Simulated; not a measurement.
# Tl3Y3Mg2Ag, r2SCAN: a self-consistent calculation at fixed positions

Program: an electronic-structure code (development build), plane waves with its own PAW datasets. The cell is a crystal's, with a point defect. It was generated, and needn't be a real material.

## Input

Lengths are in Å, energies in eV and positions fractional. Keys for the starting density, mixing and convergence are left out.

```yaml
crystal:
  lattice:
    - [3.418313, 6.182909, -0.300795]
    - [-3.984995, 6.510083, -0.216314]
    - [-0.051764, -0.182931, 4.654035]
  atoms:
    - { symbol: Tl, position: [0.290523, 0.399084, 0.498818] }
    - { symbol: Tl, position: [0.673255, 0.67669, 0.449287] }
    - { symbol: "Y", position: [0.559598, 0.446597, 0.03074] }
    - { symbol: "Y", position: [0.409907, 0.001834, 0.970814] }
    - { symbol: "Y", position: [0.970081, 0.590206, 0.959437] }
    - { symbol: Tl, position: [0.983985, 0.974343, 0.996934] }
    - { symbol: Mg, position: [0.212259, 0.765477, 0.560632] }
    - { symbol: Mg, position: [0.774573, 0.981208, 0.463374] }
    - { symbol: Ag, position: [0.971987, 0.225224, 0.496493] }
kpoints:
  mp_grid: { grid: [3, 3, 4], shift: [0.0, 0.0, 0.5] }
magnetization:
  spin_polarized: false
scf:
  occupations: { method: cold, width: 0.2981 }
  lower_state_search: "off"
hamiltonian:
  pseudopotentials: { kind: paw }
  xc: r2scan
basis:
  ecutwfc: 500
```

## Result

- Free energy: -57413.6280 eV per cell, -6379.2920 eV per atom (its zero depends on the PAW datasets)
- Energy extrapolated to zero smearing: -57413.6345 eV per cell
- Valence electrons: 111
- k-points at the start of the run: 18
- Spin: not polarised

Electrons near each atom are the smooth valence density's integral over a sphere (radii in Å: Tl 1.40, Y 1.40, Mg 1.40, Ag 1.40). The spheres may overlap, only waves up to 11 Å⁻¹ are summed, and the values aren't ionic charges.

| Atom | Electrons |
|---|---|
| Tl 1 | 11.54 |
| Tl 2 | 11.62 |
| Y 3 | 8.79 |
| Y 4 | 8.73 |
| Y 5 | 8.89 |
| Tl 6 | 11.60 |
| Mg 7 | 9.17 |
| Mg 8 | 9.10 |
| Ag 9 | 18.05 |

Long-wave Fourier components of the smooth valence density, as its integral over the cell times exp(-iG·r), in electrons:

| h k l | d, Å | Re | Im |
|---|---|---|---|
| 0 1 0 | 6.636 | 2.39 | 0.01 |
| 1 1 0 | 6.312 | 7.93 | -3.52 |
| 1 0 0 | 6.135 | 16.4 | 3.48 |
| 0 0 1 | 4.641 | -18.7 | -0.24 |
| 1 1 -1 | 3.894 | 0.43 | 4.23 |
| 0 1 -1 | 3.836 | 5.59 | 5.91 |
| 1 0 -1 | 3.819 | -15.6 | -4.37 |
| 1 2 0 | 3.806 | 1.90 | -4.45 |
| 0 1 1 | 3.772 | 1.57 | 7.58 |
| 1 -1 0 | 3.690 | 12.9 | 12.3 |
| 1 1 1 | 3.602 | -2.09 | 5.31 |
| 1 0 1 | 3.594 | -0.22 | 2.21 |
| 2 1 0 | 3.522 | 17.0 | -6.01 |
| 0 2 0 | 3.318 | 4.63 | 0.87 |

This state isn't known to be the ground state.
